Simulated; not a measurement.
# Ag2Cd4Ga2S8, a composed functional: a self-consistent calculation at fixed positions

Program: an electronic-structure code (development build), plane waves with its own PAW datasets. The cell is strained, with displaced atoms. It was generated, and needn't be a real material.

## Input

Lengths are in Å, energies in eV and positions fractional. Keys for the starting density, mixing and convergence are left out.

```yaml
crystal:
  lattice:
    - [8.466643, 0.134638, -0.058316]
    - [0.114787, 6.691113, -0.174553]
    - [-0.047296, -0.166051, 6.767134]
  atoms:
    - { symbol: Ag, position: [0.000381, 0.373862, 0.485649] }
    - { symbol: Ag, position: [0.49561, 0.66855, 0.972366] }
    - { symbol: Cd, position: [0.23582, 0.810534, 0.514704] }
    - { symbol: Cd, position: [0.245497, 0.190939, 0.012075] }
    - { symbol: Cd, position: [0.726414, 0.820308, 0.505994] }
    - { symbol: Cd, position: [0.728699, 0.196923, 0.062764] }
    - { symbol: Ga, position: [0.497858, 0.325144, 0.521826] }
    - { symbol: Ga, position: [0.009451, 0.683935, 0.023415] }
    - { symbol: S, position: [0.255544, 0.168968, 0.398038] }
    - { symbol: S, position: [0.250781, 0.836651, 0.90554] }
    - { symbol: S, position: [0.752258, 0.196675, 0.393882] }
    - { symbol: S, position: [0.7443, 0.84348, 0.892581] }
    - { symbol: S, position: [0.981275, 0.675222, 0.341522] }
    - { symbol: S, position: [0.501549, 0.338803, 0.843823] }
    - { symbol: S, position: [0.514032, 0.64564, 0.385486] }
    - { symbol: S, position: [0.001451, 0.34075, 0.890014] }
kpoints:
  mp_grid: { grid: [2, 3, 3], shift: [0.0, 0.5, 0.5] }
magnetization:
  spin_polarized: false
scf:
  occupations: { method: gaussian, width: 0.031 }
  lower_state_search: "off"
hamiltonian:
  pseudopotentials: { kind: paw }
  xc: { exchange: slater, correlation: pbe }
basis:
  ecutwfc: 420
```

## Result

- Free energy: -61235.8978 eV per cell, -3827.2436 eV per atom (its zero depends on the PAW datasets)
- Energy extrapolated to zero smearing: -61235.8978 eV per cell
- Valence electrons: 192
- k-points at the start of the run: 10
- Spin: not polarised

Electrons near each atom are the smooth valence density's integral over a sphere (radii in Å: Ag 1.40, Cd 1.40, Ga 1.40, S 1.32). The spheres may overlap, only waves up to 11 Å⁻¹ are summed, and the values aren't ionic charges.

| Atom | Electrons |
|---|---|
| Ag 1 | 18.14 |
| Ag 2 | 18.19 |
| Cd 3 | 18.64 |
| Cd 4 | 18.78 |
| Cd 5 | 18.81 |
| Cd 6 | 18.84 |
| Ga 7 | 12.14 |
| Ga 8 | 12.04 |
| S 9 | 5.20 |
| S 10 | 5.30 |
| S 11 | 5.37 |
| S 12 | 5.18 |
| S 13 | 5.45 |
| S 14 | 5.40 |
| S 15 | 5.29 |
| S 16 | 5.20 |

Long-wave Fourier components of the smooth valence density, as the integral over the cell of the density times exp(-iG·r), in electrons:

| h k l | d, Å | Re | Im |
|---|---|---|---|
| 1 0 0 | 8.463 | -3.44 | -0.57 |
| 0 0 1 | 6.760 | -1.25 | -4.94 |
| 0 1 0 | 6.682 | -4.95 | 1.54 |
| 1 1 0 | 5.329 | -2.43 | -4.90 |
| 1 0 -1 | 5.314 | -15.8 | 5.35 |
| 1 0 1 | 5.250 | -2.40 | -11.3 |
| 1 -1 0 | 5.163 | -4.51 | 4.43 |
| 0 1 -1 | 4.877 | 10.9 | -12.2 |
| 0 1 1 | 4.637 | -5.38 | -15.0 |
| 1 1 -1 | 4.287 | 4.43 | -1.25 |
| 2 0 0 | 4.231 | -11.4 | -12.6 |
| 1 -1 1 | 4.166 | 6.10 | 7.31 |
| 1 1 1 | 4.091 | 11.1 | -0.54 |
| 1 -1 -1 | 4.043 | 9.01 | -8.15 |

This state isn't known to be the ground state.
